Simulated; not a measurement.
# PbGeS4Li2, PBE: a self-consistent calculation at fixed positions

Program: an electronic-structure code (development build), plane waves with its own PAW datasets. The cell is disordered. It was generated, and needn't be a real material.

## Input

Lengths are in Å, energies in eV and positions fractional. Keys for the starting density, mixing and convergence are left out.

```yaml
crystal:
  lattice:
    - [5.700314, 0.35964, -0.742666]
    - [0.923129, 5.976409, -0.39979]
    - [0.236803, 0.031784, 5.314961]
  atoms:
    - { symbol: Pb, position: [0.206991, 0.59252, 0.752411] }
    - { symbol: Ge, position: [0.661065, 0.775255, 0.883416] }
    - { symbol: S, position: [0.163323, 0.042002, 0.015228] }
    - { symbol: S, position: [0.752799, 0.857608, 0.396768] }
    - { symbol: S, position: [0.343482, 0.153437, 0.471576] }
    - { symbol: S, position: [0.019486, 0.472674, 0.216812] }
    - { symbol: Li, position: [0.624543, 0.242224, 0.091453] }
    - { symbol: Li, position: [0.860349, 0.26428, 0.614527] }
kpoints:
  mp_grid: { grid: [3, 3, 4], shift: [0.0, 0.5, 0.0] }
magnetization:
  spin_polarized: false
scf:
  occupations: { method: fermi_dirac }
  lower_state_search: "off"
hamiltonian:
  pseudopotentials: { kind: paw }
  xc: pbe
basis:
  ecutwfc: 420
```

## Result

- Free energy: -20219.1353 eV per cell, -2527.3919 eV per atom (its zero depends on the PAW datasets)
- Energy extrapolated to zero smearing: -20219.0697 eV per cell
- Valence electrons: 58
- k-points at the start of the run: 19
- Spin: not polarised

Electrons near each atom are the smooth valence density's integral over a sphere (radii in Å: Pb 1.40, Ge 1.40, S 1.32, Li 1.40). The spheres may overlap, only waves up to 11 Å⁻¹ are summed, and the values aren't ionic charges.

| Atom | Electrons |
|---|---|
| Pb 1 | 11.90 |
| Ge 2 | 12.48 |
| S 3 | 5.06 |
| S 4 | 5.07 |
| S 5 | 5.05 |
| S 6 | 5.09 |
| Li 7 | 2.37 |
| Li 8 | 2.40 |

Long-wave Fourier components of the smooth valence density, as its integral over the cell times exp(-iG·r), in electrons:

| h k l | d, Å | Re | Im |
|---|---|---|---|
| 0 1 0 | 5.907 | -1.91 | 11.4 |
| 1 0 0 | 5.602 | 1.04 | -0.89 |
| 0 0 1 | 5.298 | 6.69 | 10.8 |
| 1 1 0 | 4.594 | -15.0 | 3.69 |
| 0 1 -1 | 4.016 | 12.0 | 13.1 |
| 1 0 -1 | 4.001 | -5.42 | 6.82 |
| 0 1 1 | 3.876 | -11.2 | 2.14 |
| 1 0 1 | 3.713 | 1.40 | 0.59 |
| 1 -1 0 | 3.684 | 1.47 | 10.2 |
| 1 1 -1 | 3.634 | 1.61 | -7.41 |
| 1 1 1 | 3.328 | -4.54 | -3.91 |
| 1 -1 -1 | 3.064 | 13.4 | 2.52 |
| 1 -1 1 | 2.987 | -5.38 | 2.44 |
| 0 2 0 | 2.954 | -6.39 | -3.98 |

This state isn't known to be the ground state.
